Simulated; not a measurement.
# EuP2Mn2, r2SCAN: a self-consistent calculation at fixed positions

Program: an electronic-structure code (development build), plane waves with its own PAW datasets. The cell is strained, with displaced atoms. It was generated, and needn't be a real material.

## Input

Lengths are in Å, energies in eV and positions fractional. Keys for the starting density, mixing and convergence are left out.

```yaml
crystal:
  lattice:
    - [2.047153, 3.631062, 0.01217]
    - [-2.081384, 3.650825, 0.024538]
    - [-0.020999, 0.035982, 7.115643]
  atoms:
    - { symbol: Eu, position: [0.050648, 0.983935, 0.994382] }
    - { symbol: P, position: [0.377028, 0.337273, 0.256859] }
    - { symbol: P, position: [0.635574, 0.714963, 0.743669] }
    - { symbol: Mn, position: [0.435233, 0.280883, 0.61494] }
    - { symbol: Mn, position: [0.591442, 0.689424, 0.37301] }
kpoints:
  mp_grid: { grid: [5, 5, 3], shift: [0.0, 0.0, 0.0] }
magnetization:
  spin_polarized: false
scf:
  occupations: { method: gaussian, width: 0.0494 }
  lower_state_search: standard
hamiltonian:
  pseudopotentials: { kind: paw }
  xc: r2scan
basis:
  ecutwfc: 500
```

## Result

- Free energy: -18098.4630 eV per cell, -3619.6926 eV per atom (its zero depends on the PAW datasets)
- Energy extrapolated to zero smearing: -18098.4547 eV per cell
- Valence electrons: 57
- k-points at the start of the run: 38
- Spin: not polarised

Electrons near each atom are the smooth valence density's integral over a sphere (radii in Å: Eu 1.40, P 1.39, Mn 1.40). The spheres may overlap, only waves up to 11 Å⁻¹ are summed, and the values aren't ionic charges.

| Atom | Electrons |
|---|---|
| Eu 1 | 14.66 |
| P 2 | 4.60 |
| P 3 | 4.60 |
| Mn 4 | 14.31 |
| Mn 5 | 14.31 |

Long-wave Fourier components of the smooth valence density, as its integral over the cell times exp(-iG·r), in electrons:

| h k l | d, Å | Re | Im |
|---|---|---|---|
| 0 0 1 | 7.115 | -5.56 | -0.24 |
| 1 1 0 | 3.641 | 4.22 | -2.06 |
| 0 1 0 | 3.606 | 2.74 | 0.83 |
| 1 0 0 | 3.577 | -13.1 | -1.65 |
| 0 0 2 | 3.558 | 7.14 | 0.89 |
| 1 1 1 | 3.254 | 2.33 | -3.24 |
| 0 1 1 | 3.230 | 25.0 | 4.54 |
| 1 1 -1 | 3.228 | 24.0 | -2.27 |
| 0 1 -1 | 3.203 | 4.00 | -0.52 |
| 1 0 -1 | 3.196 | 19.3 | -4.44 |
| 1 0 1 | 3.196 | 27.6 | -3.67 |
| 1 1 2 | 2.557 | 26.7 | 0.23 |
| 0 1 2 | 2.545 | -8.72 | -1.86 |
| 1 1 -2 | 2.532 | -9.35 | -1.35 |

This state isn't known to be the ground state.
